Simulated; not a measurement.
# Sr2GaTaO6, a composed functional: a self-consistent calculation at fixed positions

Program: an electronic-structure code (development build), plane waves with its own PAW datasets. The cell is a slab in vacuum. It was generated, and needn't be a real material.

## Input

Lengths are in Å, energies in eV and positions fractional. Keys for the starting density, mixing and convergence are left out.

```yaml
crystal:
  lattice:
    - [5.371825, 0.0, 0.0]
    - [2.606447, -4.661329, 0.0]
    - [0.0, 0.0, 20.60846025]
  atoms:
    - { symbol: Sr, position: [0.682552, 0.730081, 0.41901781] }
    - { symbol: Sr, position: [0.003835, 0.029046, 0.53024798] }
    - { symbol: Ga, position: [0.659557, 0.68217, 0.58754803] }
    - { symbol: Ta, position: [0.341965, 0.374206, 0.46644931] }
    - { symbol: O, position: [0.205688, 0.713156, 0.41903798] }
    - { symbol: O, position: [0.477008, 0.062545, 0.5259183] }
    - { symbol: O, position: [0.151483, 0.233662, 0.42098211] }
    - { symbol: O, position: [0.996704, 0.560006, 0.53174847] }
    - { symbol: O, position: [0.552693, 0.5184, 0.52509151] }
    - { symbol: O, position: [0.707715, 0.186707, 0.41245197] }
kpoints:
  mp_grid: { grid: [4, 4, 1], shift: [0.0, 0.0, 0.0] }
magnetization:
  spin_polarized: false
scf:
  occupations: { method: fermi_dirac }
  lower_state_search: "off"
hamiltonian:
  pseudopotentials: { kind: paw }
  xc: { exchange: r2scan, correlation: pbesol }
efield:
  axis: 3
  dipole_correction: true
  amplitude: -0.273
basis:
  ecutwfc: 500
```

## Result

- Free energy: -24301.3804 eV per cell, -2430.1380 eV per atom (its zero depends on the PAW datasets)
- Energy extrapolated to zero smearing: -24301.2636 eV per cell
- Valence electrons: 82
- k-points at the start of the run: 10
- Spin: not polarised

Electrons near each atom are the smooth valence density's integral over a sphere (radii in Å: Sr 1.40, Ga 1.40, Ta 1.40, O 0.95). The spheres may overlap, only waves up to 11 Å⁻¹ are summed, and the values aren't ionic charges.

| Atom | Electrons |
|---|---|
| Sr 1 | 8.03 |
| Sr 2 | 8.05 |
| Ga 3 | 12.44 |
| Ta 4 | 12.44 |
| O 5 | 5.71 |
| O 6 | 5.78 |
| O 7 | 5.77 |
| O 8 | 5.74 |
| O 9 | 5.82 |
| O 10 | 5.59 |

Long-wave Fourier components of the smooth valence density, as its integral over the cell times exp(-iG·r), in electrons:

| h k l | d, Å | Re | Im |
|---|---|---|---|
| 0 0 1 | 20.608 | -74.8 | -4.66 |
| 0 0 2 | 10.304 | 55.7 | 7.50 |
| 0 0 3 | 6.870 | -30.6 | -7.26 |
| 0 0 4 | 5.152 | 6.84 | 3.77 |
| 1 0 0 | 4.689 | -8.77 | 3.96 |
| 0 1 0 | 4.661 | -9.21 | 4.09 |
| 1 1 0 | 4.620 | -7.50 | -1.55 |
| 1 0 1 | 4.572 | 2.36 | -4.04 |
| 1 0 -1 | 4.572 | 13.3 | -0.83 |
| 0 1 1 | 4.546 | 2.58 | -3.91 |
| 0 1 -1 | 4.546 | 14.4 | -1.45 |
| 1 1 1 | 4.508 | 12.8 | -2.12 |
| 1 1 -1 | 4.508 | 0.35 | 2.95 |
| 1 0 2 | 4.268 | 4.24 | 0.95 |

This state isn't known to be the ground state.
